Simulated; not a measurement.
# Mn3ZnN, PBE: a self-consistent calculation at fixed positions

Program: an electronic-structure code (development build), plane waves with its own PAW datasets. The cell is strained, with displaced atoms. It was generated, and needn't be a real material.

## Input

Lengths are in Å, energies in eV and positions fractional. Keys for the starting density, mixing and convergence are left out.

```yaml
crystal:
  lattice:
    - [3.938548, -0.00095, 0.000171]
    - [-0.00095, 3.944402, -0.001876]
    - [0.000171, -0.001876, 3.942087]
  atoms:
    - { symbol: Mn, position: [0.951374, 0.515368, 0.529552] }
    - { symbol: Mn, position: [0.499437, 0.993226, 0.489719] }
    - { symbol: Mn, position: [0.517889, 0.536687, 0.026146] }
    - { symbol: Zn, position: [0.989468, 0.010413, 0.966656] }
    - { symbol: "N", position: [0.506131, 0.495409, 0.508535] }
kpoints:
  mp_grid: { grid: [5, 5, 5], shift: [0.5, 0.0, 0.5] }
magnetization:
  spin_polarized: false
scf:
  occupations: { method: fermi_dirac }
  lower_state_search: "off"
hamiltonian:
  pseudopotentials: { kind: paw }
  xc: pbe
basis:
  ecutwfc: 420
```

## Result

- Free energy: -15399.1978 eV per cell, -3079.8396 eV per atom (its zero depends on the PAW datasets)
- Energy extrapolated to zero smearing: -15399.0623 eV per cell
- Valence electrons: 62
- k-points at the start of the run: 63
- Spin: not polarised

Electrons near each atom are the smooth valence density's integral over a sphere (radii in Å: Mn 1.40, Zn 1.40, N 1.02). The spheres may overlap, only waves up to 11 Å⁻¹ are summed, and the values aren't ionic charges.

| Atom | Electrons |
|---|---|
| Mn 1 | 15.10 |
| Mn 2 | 14.84 |
| Mn 3 | 14.86 |
| Zn 4 | 11.34 |
| N 5 | 5.18 |

Long-wave Fourier components of the smooth valence density, as its integral over the cell times exp(-iG·r), in electrons:

| h k l | d, Å | Re | Im |
|---|---|---|---|
| 0 1 0 | 3.944 | -5.89 | 3.69 |
| 0 0 1 | 3.942 | -6.37 | 1.68 |
| 1 0 0 | 3.938 | -6.73 | 5.75 |
| 0 1 -1 | 2.790 | 0.92 | -0.19 |
| 1 -1 0 | 2.788 | 1.93 | -1.52 |
| 0 1 1 | 2.787 | 1.61 | 1.09 |
| 1 1 0 | 2.786 | 0.91 | -5.95 |
| 1 0 1 | 2.786 | 1.37 | 4.11 |
| 1 0 -1 | 2.786 | 2.37 | -6.99 |
| 1 -1 1 | 2.277 | 29.2 | 4.31 |
| 1 1 -1 | 2.276 | 28.9 | 0.04 |
| 1 -1 -1 | 2.275 | 28.0 | 5.67 |
| 1 1 1 | 2.275 | 28.5 | -1.33 |
| 0 2 0 | 1.972 | 29.4 | -4.73 |

This state isn't known to be the ground state.
